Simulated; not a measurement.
# BaVO3, a composed functional: a self-consistent calculation at fixed positions

Program: an electronic-structure code (development build), plane waves with its own PAW datasets. The cell is a known structure type with other elements put in, at an estimated volume. It was generated, and needn't be a real material.

## Input

Lengths are in Å, energies in eV and positions fractional. Keys for the starting density, mixing and convergence are left out.

```yaml
crystal:
  lattice:
    - [-3.97932698, 0.0, 0.0]
    - [0.0, -2.83365069, 2.84239104]
    - [0.0, 2.83365069, 2.84239104]
  atoms:
    - { symbol: Ba, position: [0.0, 0.0, 0.0], spin: 0.0 }
    - { symbol: V, position: [0.5, 0.5079, 0.5079], spin: 2.0 }
    - { symbol: O, position: [0.0, 0.4921, 0.4921], spin: 0.0 }
    - { symbol: O, position: [0.5, 0.99371, 0.50251], spin: 0.0 }
    - { symbol: O, position: [0.5, 0.50251, 0.99371], spin: 0.0 }
kpoints:
  mp_grid: { grid: [5, 5, 5], shift: [0, 0, 0] }
magnetization:
  spin_polarized: true
scf:
  occupations: { method: fermi_dirac }
hamiltonian:
  pseudopotentials: { kind: paw }
  xc:
    exchange: pbe
    correlation: pbe
    exx: [{ coeff: 0.162, omega: 0.421 }, { coeff: 0.116 }]
basis:
  ecutwfc: 420
```

## Result

- Free energy: -10571.5185 eV per cell, -2114.3037 eV per atom (its zero depends on the PAW datasets)
- Energy extrapolated to zero smearing: -10571.5133 eV per cell
- Valence electrons: 41
- k-points at the start of the run: 27
- Spin: collinear
- Total spin moment of the cell: about 1.0 μB

Electrons near each atom are the smooth valence density's integral over a sphere (radii in Å: Ba 1.40, V 1.40, O 0.95). The spheres may overlap, only waves up to 11 Å⁻¹ are summed, and the values aren't ionic charges. The spin moments are the program's own, from other spheres that don't overlap.

| Atom | Electrons | Spin moment, μB |
|---|---|---|
| Ba 1 | 7.43 | 0.00 |
| V 2 | 12.75 | 0.84 |
| O 3 | 5.70 | -0.03 |
| O 4 | 5.70 | -0.02 |
| O 5 | 5.70 | -0.02 |

Long-wave Fourier components of the smooth valence density, as the integral over the cell of the density times exp(-iG·r), in electrons:

| h k l | d, Å | Re | Im |
|---|---|---|---|
| 0 0 1 | 4.014 | -9.51 | 0.52 |
| 0 1 0 | 4.014 | -9.51 | 0.52 |
| 1 0 0 | 3.979 | -9.54 | 0.00 |
| 0 1 1 | 2.842 | 6.51 | -0.58 |
| 0 1 -1 | 2.834 | 6.47 | 0.00 |
| 1 0 1 | 2.826 | 6.43 | -0.85 |
| 1 0 -1 | 2.826 | 6.53 | 0.86 |
| 1 1 0 | 2.826 | 6.53 | -0.86 |
| 1 -1 0 | 2.826 | 6.43 | 0.85 |
| 1 1 1 | 2.313 | 6.12 | 1.21 |
| 1 -1 -1 | 2.313 | 6.12 | -1.21 |
| 1 1 -1 | 2.308 | 6.06 | 0.00 |
| 1 -1 1 | 2.308 | 6.15 | 0.00 |
| 0 0 2 | 2.007 | 15.6 | -0.10 |

This state isn't known to be the ground state. A hybrid can settle in a wrong state on a partly filled d or f shell, so these values are doubtful.
